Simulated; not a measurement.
# Sr2H2I2, a composed functional: a self-consistent calculation at fixed positions

Program: an electronic-structure code (development build), plane waves with its own PAW datasets. The cell is a known structure type with other elements put in, at an estimated volume, with no exact symmetry. It was generated, and needn't be a real material.

## Input

Lengths are in Å, energies in eV and positions fractional. Keys for the starting density, mixing and convergence are left out.

```yaml
crystal:
  lattice:
    - [4.35763104, -0.04194371, -0.01074291]
    - [-0.04194371, 4.38918647, -0.01795447]
    - [-0.02076756, -0.03471017, 8.49751285]
  atoms:
    - { symbol: Sr, position: [0.99749, 0.51974, 0.189768] }
    - { symbol: Sr, position: [0.473326, 0.016227, 0.79421] }
    - { symbol: H, position: [0.056808, 0.028021, 0.966491] }
    - { symbol: H, position: [0.499286, 0.485342, 0.996325] }
    - { symbol: I, position: [0.981959, 0.439471, 0.696787] }
    - { symbol: I, position: [0.504101, 0.952291, 0.282435] }
kpoints:
  mp_grid: { grid: [4, 4, 2], shift: [0.5, 0.0, 0.5] }
magnetization:
  spin_polarized: false
scf:
  occupations: { method: methfessel_paxton, width: 0.0525 }
  lower_state_search: "off"
hamiltonian:
  pseudopotentials: { kind: paw }
  xc:
    exchange: { pbe: { weight: 1.0, kappa: 0.476, mu: 0.2247 } }
    correlation: lyp
basis:
  ecutwfc: 420
```

## Result

- Free energy: -22115.9046 eV per cell, -3685.9841 eV per atom (its zero depends on the PAW datasets)
- Energy extrapolated to zero smearing: -22115.9046 eV per cell
- Valence electrons: 56
- k-points at the start of the run: 16
- Spin: not polarised

Electrons near each atom are the smooth valence density's integral over a sphere (radii in Å: Sr 1.40, H 0.66, I 1.40). The spheres may overlap, only waves up to 11 Å⁻¹ are summed, and the values aren't ionic charges.

| Atom | Electrons |
|---|---|
| Sr 1 | 8.03 |
| Sr 2 | 8.06 |
| H 3 | 0.63 |
| H 4 | 0.62 |
| I 5 | 15.22 |
| I 6 | 15.22 |

Long-wave Fourier components of the smooth valence density, as its integral over the cell times exp(-iG·r), in electrons:

| h k l | d, Å | Re | Im |
|---|---|---|---|
| 0 0 1 | 8.497 | -0.64 | 0.01 |
| 0 1 0 | 4.388 | 0.37 | -1.12 |
| 1 0 0 | 4.357 | -0.06 | 0.48 |
| 0 0 2 | 4.249 | -30.0 | -3.45 |
| 0 1 -1 | 3.912 | -8.46 | 11.5 |
| 0 1 1 | 3.886 | 10.0 | -10.3 |
| 1 0 -1 | 3.885 | -1.13 | -13.7 |
| 1 0 1 | 3.869 | -0.90 | 11.4 |
| 1 -1 0 | 3.122 | -27.8 | 3.94 |
| 0 1 -2 | 3.065 | 0.70 | -16.0 |
| 1 1 0 | 3.063 | -26.8 | -7.83 |
| 1 0 -2 | 3.050 | 0.65 | 15.1 |
| 0 1 2 | 3.040 | -5.09 | 15.8 |
| 1 0 2 | 3.034 | 3.05 | -16.6 |

This state isn't known to be the ground state.
